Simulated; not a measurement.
# SmNi2Si2, PBE: a self-consistent calculation at fixed positions

Program: an electronic-structure code (development build), plane waves with its own PAW datasets. The cell is strained, with displaced atoms. It was generated, and needn't be a real material.

## Input

Lengths are in Å, energies in eV and positions fractional. Keys for the starting density, mixing and convergence are left out.

```yaml
crystal:
  lattice:
    - [-0.000788, 3.927336, 0.001736]
    - [3.925949, -0.000788, 0.001685]
    - [1.960562, 1.961194, -4.707605]
  atoms:
    - { symbol: Sm, position: [0.018155, 0.96021, 0.966284] }
    - { symbol: Ni, position: [0.804784, 0.231371, 0.493568] }
    - { symbol: Ni, position: [0.228162, 0.758107, 0.512869] }
    - { symbol: Si, position: [0.320489, 0.326575, 0.287126] }
    - { symbol: Si, position: [0.646036, 0.623458, 0.697089] }
kpoints:
  mp_grid: { grid: [5, 5, 4], shift: [0.0, 0.0, 0.5] }
magnetization:
  spin_polarized: false
scf:
  occupations: { method: fermi_dirac }
  lower_state_search: "off"
hamiltonian:
  pseudopotentials: { kind: paw }
  xc: pbe
basis:
  ecutwfc: 420
```

## Result

- Free energy: -21193.2946 eV per cell, -4238.6589 eV per atom (its zero depends on the PAW datasets)
- Energy extrapolated to zero smearing: -21192.9040 eV per cell
- Valence electrons: 60
- k-points at the start of the run: 50
- Spin: not polarised

Electrons near each atom are the smooth valence density's integral over a sphere (radii in Å: Sm 1.40, Ni 1.38, Si 1.40). The spheres may overlap, only waves up to 11 Å⁻¹ are summed, and the values aren't ionic charges.

| Atom | Electrons |
|---|---|
| Sm 1 | 13.82 |
| Ni 2 | 18.57 |
| Ni 3 | 18.50 |
| Si 4 | 4.43 |
| Si 5 | 4.15 |

Long-wave Fourier components of the smooth valence density, as its integral over the cell times exp(-iG·r), in electrons:

| h k l | d, Å | Re | Im |
|---|---|---|---|
| 0 0 1 | 4.709 | -21.4 | 3.14 |
| 1 0 0 | 3.626 | 15.5 | -2.10 |
| 0 1 0 | 3.625 | 10.4 | 2.31 |
| 1 0 1 | 3.624 | 2.61 | 1.28 |
| 0 1 1 | 3.623 | 2.84 | 4.10 |
| 1 -1 0 | 2.777 | -15.5 | 0.49 |
| 1 1 1 | 2.776 | -16.9 | 5.69 |
| 1 0 -1 | 2.453 | 0.24 | -1.50 |
| 0 1 -1 | 2.453 | 7.25 | 0.37 |
| 1 0 2 | 2.451 | 10.3 | 1.87 |
| 0 1 2 | 2.451 | 11.3 | 4.47 |
| 1 1 0 | 2.393 | 29.8 | -0.95 |
| 1 -1 -1 | 2.392 | 27.2 | -6.15 |
| 1 -1 1 | 2.392 | 29.2 | -4.61 |

This state isn't known to be the ground state.
